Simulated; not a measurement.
# ZnFeSb, r2SCANh: a self-consistent calculation at fixed positions

Program: an electronic-structure code (development build), plane waves with its own PAW datasets. The cell is strained, with displaced atoms. It was generated, and needn't be a real material.

## Input

Lengths are in Å, energies in eV and positions fractional. Keys for the starting density, mixing and convergence are left out.

```yaml
crystal:
  lattice:
    - [0.13198, 2.849452, 2.873622]
    - [2.849948, 0.101562, 2.90404]
    - [2.900995, 2.930917, 0.050515]
  atoms:
    - { symbol: Zn, position: [0.757184, 0.763175, 0.679111], spin: 0.0 }
    - { symbol: Fe, position: [0.180374, 0.2468, 0.229906], spin: 4.0 }
    - { symbol: Sb, position: [0.032319, 0.961626, 0.003371], spin: 0.0 }
kpoints:
  mp_grid: { grid: [3, 3, 3], shift: [0, 0, 0] }
magnetization:
  spin_polarized: true
scf:
  occupations: { method: fermi_dirac, width: 0.0647 }
hamiltonian:
  pseudopotentials: { kind: paw }
  xc: r2scanh
basis:
  ecutwfc: 500
```

## Result

The hybrid ran on the mesh above. Its free energy and density were then corrected to a 6×6×5 mesh, by adding the change that an r2SCAN run showed between the two meshes.

- Free energy: -14305.4878 eV per cell, -4768.4959 eV per atom (its zero depends on the PAW datasets)
- Valence electrons: 43
- k-points at the start of the run: 14
- Spin: collinear
- Total spin moment of the cell: about 2.7 μB

Electrons near each atom are the smooth valence density's integral over a sphere (radii in Å: Zn 1.40, Fe 1.40, Sb 1.40). The spheres may overlap, only waves up to 11 Å⁻¹ are summed, and the values aren't ionic charges. The spin moments are the program's own, from other spheres that don't overlap.

| Atom | Electrons | Spin moment, μB |
|---|---|---|
| Zn 1 | 11.95 | -0.01 |
| Fe 2 | 16.08 | 1.99 |
| Sb 3 | 13.96 | -0.02 |

Long-wave Fourier components of the smooth valence density, as its integral over the cell times exp(-iG·r), in electrons:

| h k l | d, Å | Re | Im |
|---|---|---|---|
| 1 1 1 | 3.386 | 5.82 | 1.82 |
| 0 0 1 | 3.307 | 7.27 | -4.21 |
| 0 1 0 | 3.227 | 10.1 | -0.93 |
| 1 0 0 | 3.180 | 14.6 | -3.95 |
| 1 1 0 | 2.863 | -9.59 | -3.61 |
| 1 0 1 | 2.835 | -8.63 | -11.1 |
| 0 1 1 | 2.804 | -10.3 | -2.65 |
| 1 1 2 | 2.061 | 17.3 | 10.1 |
| 1 2 1 | 2.032 | 19.0 | 7.87 |
| 2 1 1 | 2.020 | 16.5 | 7.91 |
| 0 1 -1 | 2.009 | 19.6 | -2.63 |
| 1 0 -1 | 1.976 | 19.2 | -1.42 |
| 1 -1 0 | 1.932 | 18.7 | 1.15 |
| 2 2 1 | 1.748 | 10.0 | 2.15 |

This state isn't known to be the ground state.
